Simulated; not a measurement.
# CaO2Cu2, PBE: a self-consistent calculation at fixed positions

Program: an electronic-structure code (development build), plane waves with its own PAW datasets. The cell is a crystal's, with a point defect. It was generated, and needn't be a real material.

## Input

Lengths are in Å, energies in eV and positions fractional. Keys for the starting density, mixing and convergence are left out.

```yaml
crystal:
  lattice:
    - [4.022144, -0.020594, 0.001024]
    - [-2.028907, 3.441529, -0.005821]
    - [0.001874, -0.011218, 7.214434]
  atoms:
    - { symbol: Ca, position: [0.001264, 0.990066, 0.498862] }
    - { symbol: O, position: [0.358802, 0.663903, 0.740642] }
    - { symbol: O, position: [0.664346, 0.348088, 0.243594] }
    - { symbol: Cu, position: [0.317651, 0.667513, 0.254281] }
    - { symbol: Cu, position: [0.667633, 0.345887, 0.750446] }
kpoints:
  mp_grid: { grid: [5, 5, 3], shift: [0.0, 0.0, 0.0] }
magnetization:
  spin_polarized: false
scf:
  occupations: { method: fermi_dirac }
  lower_state_search: "off"
hamiltonian:
  pseudopotentials: { kind: paw }
  xc: pbe
basis:
  ecutwfc: 420
```

## Result

- Free energy: -16199.3069 eV per cell, -3239.8614 eV per atom (its zero depends on the PAW datasets)
- Energy extrapolated to zero smearing: -16199.2941 eV per cell
- Valence electrons: 60
- k-points at the start of the run: 38
- Spin: not polarised

Electrons near each atom are the smooth valence density's integral over a sphere (radii in Å: Ca 1.40, O 0.95, Cu 1.40). The spheres may overlap, only waves up to 11 Å⁻¹ are summed, and the values aren't ionic charges.

| Atom | Electrons |
|---|---|
| Ca 1 | 8.38 |
| O 2 | 5.41 |
| O 3 | 5.40 |
| Cu 4 | 18.13 |
| Cu 5 | 18.13 |

Long-wave Fourier components of the smooth valence density, as its integral over the cell times exp(-iG·r), in electrons:

| h k l | d, Å | Re | Im |
|---|---|---|---|
| 0 0 1 | 7.214 | -9.21 | -0.07 |
| 0 0 2 | 3.607 | -34.5 | 0.04 |
| 1 -1 0 | 3.486 | -13.2 | -1.72 |
| 1 0 0 | 3.454 | -13.4 | -0.30 |
| 0 1 0 | 3.431 | -15.5 | 1.29 |
| 1 -1 1 | 3.141 | 11.3 | 2.14 |
| 1 -1 -1 | 3.136 | -22.3 | -2.88 |
| 1 0 -1 | 3.117 | 13.4 | 2.63 |
| 1 0 1 | 3.114 | -24.3 | -0.99 |
| 0 1 -1 | 3.102 | -22.8 | -0.32 |
| 0 1 1 | 3.095 | 11.9 | -1.94 |
| 1 -1 2 | 2.509 | 20.7 | 0.70 |
| 1 -1 -2 | 2.504 | 21.6 | 0.94 |
| 1 0 -2 | 2.496 | 20.5 | 0.00 |

This state isn't known to be the ground state.
